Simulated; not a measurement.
# SeBeO4, PBE with spin-orbit coupling: a self-consistent calculation at fixed positions

Program: an electronic-structure code (development build), plane waves with its own PAW datasets. The cell is a known structure type with other elements put in, then strained and with its atoms displaced. It was generated, and needn't be a real material.

## Input

Lengths are in Å, energies in eV and positions fractional. Keys for the starting density, mixing and convergence are left out.

```yaml
crystal:
  lattice:
    - [-9.3e-05, 4.500809, 0.004274]
    - [4.54794, -9.3e-05, -0.009738]
    - [2.281406, 2.247074, -3.502198]
  atoms:
    - { symbol: Se, position: [0.99841, 0.006575, 0.976778] }
    - { symbol: Be, position: [0.784385, 0.238564, 0.518832] }
    - { symbol: O, position: [0.348758, 0.006072, 0.757369] }
    - { symbol: O, position: [0.95698, 0.128104, 0.292584] }
    - { symbol: O, position: [0.87769, 0.273368, 0.745353] }
    - { symbol: O, position: [0.735831, 0.624985, 0.254835] }
kpoints:
  mp_grid: { grid: [5, 5, 5], shift: [0.5, 0.5, 0.0] }
magnetization:
  noncollinear: true
  spin_orbit: true
scf:
  occupations: { method: fermi_dirac }
hamiltonian:
  pseudopotentials: { kind: paw_fr }
  xc: pbe
basis:
  ecutwfc: 420
```

## Result

- Free energy: -7825.4487 eV per cell, -1304.2415 eV per atom (its zero depends on the PAW datasets)
- Energy extrapolated to zero smearing: -7825.4487 eV per cell
- Valence electrons: 42
- k-points at the start of the run: 63
- Spin: spinor wavefunctions, with every site's spin moment under 0.01 μB

Electrons near each atom are the smooth valence density's integral over a sphere (radii in Å: Se 1.40, Be 1.31, O 0.95). The spheres may overlap, only waves up to 11 Å⁻¹ are summed, and the values aren't ionic charges.

| Atom | Electrons |
|---|---|
| Se 1 | 20.06 |
| Be 2 | 6.63 |
| O 3 | 6.27 |
| O 4 | 5.94 |
| O 5 | 6.20 |
| O 6 | 5.97 |

Long-wave Fourier components of the smooth valence density, as its integral over the cell times exp(-iG·r), in electrons:

| h k l | d, Å | Re | Im |
|---|---|---|---|
| 0 1 1 | 3.821 | 16.4 | 7.53 |
| 0 1 0 | 3.806 | 16.1 | -6.56 |
| 1 0 0 | 3.789 | 17.2 | 6.70 |
| 1 0 1 | 3.782 | 16.8 | -3.32 |
| 0 0 1 | 3.499 | 9.22 | 1.80 |
| 1 -1 0 | 3.199 | 9.87 | 0.84 |
| 1 1 1 | 3.199 | 10.6 | 1.07 |
| 1 -1 -1 | 2.366 | 6.91 | 7.63 |
| 1 1 2 | 2.363 | 9.85 | 14.0 |
| 1 1 0 | 2.359 | 9.92 | -11.2 |
| 1 -1 1 | 2.356 | 10.0 | -9.05 |
| 0 2 1 | 2.274 | 1.50 | 1.90 |
| 2 0 1 | 2.250 | 2.16 | 0.35 |
| 0 1 2 | 2.079 | 6.27 | 6.45 |

This state isn't known to be the ground state.
